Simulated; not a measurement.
# Sr2GaTaO6, r2SCAN: a self-consistent calculation at fixed positions

Program: an electronic-structure code (development build), plane waves with its own PAW datasets. The cell is a crystal's, with a point defect. It was generated, and needn't be a real material.

## Input

Lengths are in Å, energies in eV and positions fractional. Keys for the starting density, mixing and convergence are left out.

```yaml
crystal:
  lattice:
    - [0.110487, 4.14462, 4.133308]
    - [4.159309, 0.114966, 4.128829]
    - [4.142818, 4.12365, 0.131458]
  atoms:
    - { symbol: Sr, position: [0.248875, 0.246221, 0.247048] }
    - { symbol: Sr, position: [0.754764, 0.74462, 0.747719] }
    - { symbol: Ga, position: [0.002161, 0.00649, 0.994981] }
    - { symbol: Ta, position: [0.501476, 0.501304, 0.504285] }
    - { symbol: O, position: [0.748517, 0.248303, 0.251573] }
    - { symbol: O, position: [0.250245, 0.739222, 0.2618] }
    - { symbol: O, position: [0.255135, 0.730465, 0.74801] }
    - { symbol: O, position: [0.742231, 0.263461, 0.745798] }
    - { symbol: O, position: [0.24364, 0.256797, 0.749934] }
    - { symbol: O, position: [0.734891, 0.753213, 0.259856] }
kpoints:
  mp_grid: { grid: [4, 4, 4], shift: [0.5, 0.0, 0.5] }
magnetization:
  spin_polarized: false
scf:
  occupations: { method: fermi_dirac }
  lower_state_search: "off"
hamiltonian:
  pseudopotentials: { kind: paw }
  xc: r2scan
basis:
  ecutwfc: 500
```

## Result

- Free energy: -24270.3250 eV per cell, -2427.0325 eV per atom (its zero depends on the PAW datasets)
- Energy extrapolated to zero smearing: -24270.3250 eV per cell
- Valence electrons: 82
- k-points at the start of the run: 32
- Spin: not polarised

Electrons near each atom are the smooth valence density's integral over a sphere (radii in Å: Sr 1.40, Ga 1.40, Ta 1.40, O 0.95). The spheres may overlap, only waves up to 11 Å⁻¹ are summed, and the values aren't ionic charges.

| Atom | Electrons |
|---|---|
| Sr 1 | 7.95 |
| Sr 2 | 7.96 |
| Ga 3 | 12.26 |
| Ta 4 | 11.79 |
| O 5 | 5.73 |
| O 6 | 5.73 |
| O 7 | 5.76 |
| O 8 | 5.76 |
| O 9 | 5.74 |
| O 10 | 5.75 |

Long-wave Fourier components of the smooth valence density, as its integral over the cell times exp(-iG·r), in electrons:

| h k l | d, Å | Re | Im |
|---|---|---|---|
| 1 1 1 | 4.848 | 0.60 | 0.07 |
| 1 0 0 | 4.677 | 0.93 | -0.09 |
| 0 1 0 | 4.669 | -0.17 | -0.41 |
| 0 0 1 | 4.644 | 0.51 | 0.57 |
| 0 1 1 | 4.094 | 16.8 | -2.69 |
| 1 0 1 | 4.074 | 16.8 | 0.10 |
| 1 1 0 | 4.062 | 16.7 | -0.56 |
| 1 2 1 | 2.929 | 15.1 | -1.37 |
| 2 1 1 | 2.925 | 15.0 | -0.86 |
| 1 1 2 | 2.920 | 15.0 | -0.39 |
| 1 -1 0 | 2.856 | 14.7 | 1.17 |
| 1 0 -1 | 2.840 | 14.6 | -0.87 |
| 0 1 -1 | 2.830 | 14.5 | 0.03 |
| 1 2 2 | 2.510 | 4.34 | 0.28 |

This state isn't known to be the ground state.
